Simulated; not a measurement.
# NaCrCu2, PBE: a self-consistent calculation at fixed positions

Program: an electronic-structure code (development build), plane waves with its own PAW datasets. The cell is a known structure type with other elements put in, at an estimated volume. It was generated, and needn't be a real material.

## Input

Lengths are in Å, energies in eV and positions fractional. Keys for the starting density, mixing and convergence are left out.

```yaml
crystal:
  lattice:
    - [1.647361, 2.853306, 0.0]
    - [-1.647361, 2.853306, 0.0]
    - [0.0, -1.902204, 6.001587]
  atoms:
    - { symbol: Na, position: [0.5, 0.5, 0.5] }
    - { symbol: Cr, position: [0.0, 0.0, 0.0] }
    - { symbol: Cu, position: [0.2656, 0.2656, 0.7968] }
    - { symbol: Cu, position: [0.7344, 0.7344, 0.2032] }
kpoints:
  mp_grid: { grid: [6, 6, 3], shift: [0.0, 0.0, 0.5] }
magnetization:
  spin_polarized: false
scf:
  occupations: { method: fermi_dirac }
  lower_state_search: "off"
hamiltonian:
  pseudopotentials: { kind: paw }
  xc: pbe
basis:
  ecutwfc: 420
```

## Result

- Free energy: -18110.0348 eV per cell, -4527.5087 eV per atom (its zero depends on the PAW datasets)
- Energy extrapolated to zero smearing: -18109.9560 eV per cell
- Valence electrons: 61
- k-points at the start of the run: 34
- Spin: not polarised

Electrons near each atom are the smooth valence density's integral over a sphere (radii in Å: Na 1.40, Cr 1.40, Cu 1.40). The spheres may overlap, only waves up to 11 Å⁻¹ are summed, and the values aren't ionic charges.

| Atom | Electrons |
|---|---|
| Na 1 | 8.70 |
| Cr 2 | 13.78 |
| Cu 3 | 18.83 |
| Cu 4 | 18.83 |

Long-wave Fourier components of the smooth valence density, as its integral over the cell times exp(-iG·r), in electrons:

| h k l | d, Å | Re | Im |
|---|---|---|---|
| 0 0 1 | 6.002 | 14.6 | 0.00 |
| 0 0 2 | 3.001 | -8.20 | 0.00 |
| 0 1 0 | 2.818 | -0.28 | 0.00 |
| 1 0 0 | 2.818 | -0.28 | 0.00 |
| 1 1 -1 | 2.818 | -0.28 | 0.00 |
| 1 0 -1 | 2.720 | -12.1 | 0.00 |
| 1 1 0 | 2.720 | -12.1 | 0.00 |
| 0 1 -1 | 2.720 | -12.1 | 0.00 |
| 1 0 1 | 2.410 | 37.7 | 0.00 |
| 1 1 -2 | 2.410 | 37.7 | 0.00 |
| 0 1 1 | 2.410 | 37.7 | 0.00 |
| 1 0 -2 | 2.236 | -10.0 | 0.00 |
| 1 1 1 | 2.236 | -10.0 | 0.00 |
| 0 1 -2 | 2.236 | -10.0 | 0.00 |

This state isn't known to be the ground state.
